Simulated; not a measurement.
# Cl10Pa2, PBEsol: a self-consistent calculation at fixed positions

Program: an electronic-structure code (development build), plane waves with its own PAW datasets. The cell is strained, with displaced atoms. It was generated, and needn't be a real material.

## Input

Lengths are in Å, energies in eV and positions fractional. Keys for the starting density, mixing and convergence are left out.

```yaml
crystal:
  lattice:
    - [3.896642, 5.78633, -0.05436]
    - [4.107501, -5.934395, 0.018783]
    - [2.265538, 0.010697, -8.051968]
  atoms:
    - { symbol: Cl, position: [0.272897, 0.709989, 0.745874] }
    - { symbol: Cl, position: [0.698293, 0.269621, 0.263289] }
    - { symbol: Cl, position: [0.397937, 0.270616, 0.657073] }
    - { symbol: Cl, position: [0.737223, 0.601509, 0.842914] }
    - { symbol: Cl, position: [0.632691, 0.761433, 0.336555] }
    - { symbol: Cl, position: [0.247413, 0.367549, 0.169024] }
    - { symbol: Cl, position: [0.109227, 0.867583, 0.439501] }
    - { symbol: Cl, position: [0.146571, 0.868867, 0.048488] }
    - { symbol: Cl, position: [0.900158, 0.154812, 0.560599] }
    - { symbol: Cl, position: [0.879649, 0.111489, 0.922166] }
    - { symbol: Pa, position: [0.059619, 0.949813, 0.743889] }
    - { symbol: Pa, position: [0.928408, 0.089854, 0.252676] }
kpoints:
  mp_grid: { grid: [3, 3, 3], shift: [0.0, 0.0, 0.5] }
magnetization:
  spin_polarized: false
scf:
  occupations: { method: fermi_dirac }
hamiltonian:
  pseudopotentials: { kind: paw }
  xc: pbesol
basis:
  ecutwfc: 420
```

## Result

- Free energy: -37562.3591 eV per cell, -3130.1966 eV per atom (its zero depends on the PAW datasets)
- Energy extrapolated to zero smearing: -37562.3587 eV per cell
- Valence electrons: 96
- k-points at the start of the run: 14
- Spin: not polarised

Electrons near each atom are the smooth valence density's integral over a sphere (radii in Å: Cl 1.28, Pa 1.40). The spheres may overlap, only waves up to 11 Å⁻¹ are summed, and the values aren't ionic charges.

| Atom | Electrons |
|---|---|
| Cl 1 | 6.16 |
| Cl 2 | 6.26 |
| Cl 3 | 6.18 |
| Cl 4 | 6.16 |
| Cl 5 | 6.23 |
| Cl 6 | 6.32 |
| Cl 7 | 6.21 |
| Cl 8 | 6.17 |
| Cl 9 | 6.28 |
| Cl 10 | 6.29 |
| Pa 11 | 9.71 |
| Pa 12 | 9.91 |

Long-wave Fourier components of the smooth valence density, as its integral over the cell times exp(-iG·r), in electrons:

| h k l | d, Å | Re | Im |
|---|---|---|---|
| 0 0 1 | 8.041 | -1.61 | 0.87 |
| 0 1 0 | 6.546 | 22.6 | -3.01 |
| 1 0 0 | 6.318 | 23.4 | 0.23 |
| 1 -1 0 | 5.857 | 17.5 | 1.26 |
| 0 1 1 | 5.757 | -13.4 | 0.93 |
| 1 0 1 | 5.649 | 12.2 | 0.38 |
| 1 -1 1 | 4.764 | 12.5 | 1.21 |
| 1 -1 -1 | 4.705 | -13.1 | -2.25 |
| 0 1 -1 | 4.592 | 5.19 | 2.17 |
| 1 0 -1 | 4.486 | -5.80 | -1.70 |
| 0 0 2 | 4.021 | -18.4 | 1.68 |
| 1 1 1 | 3.914 | 0.15 | 2.08 |
| 1 1 0 | 3.845 | 28.2 | -0.58 |
| 0 1 2 | 3.837 | -11.3 | 4.00 |

This state isn't known to be the ground state.
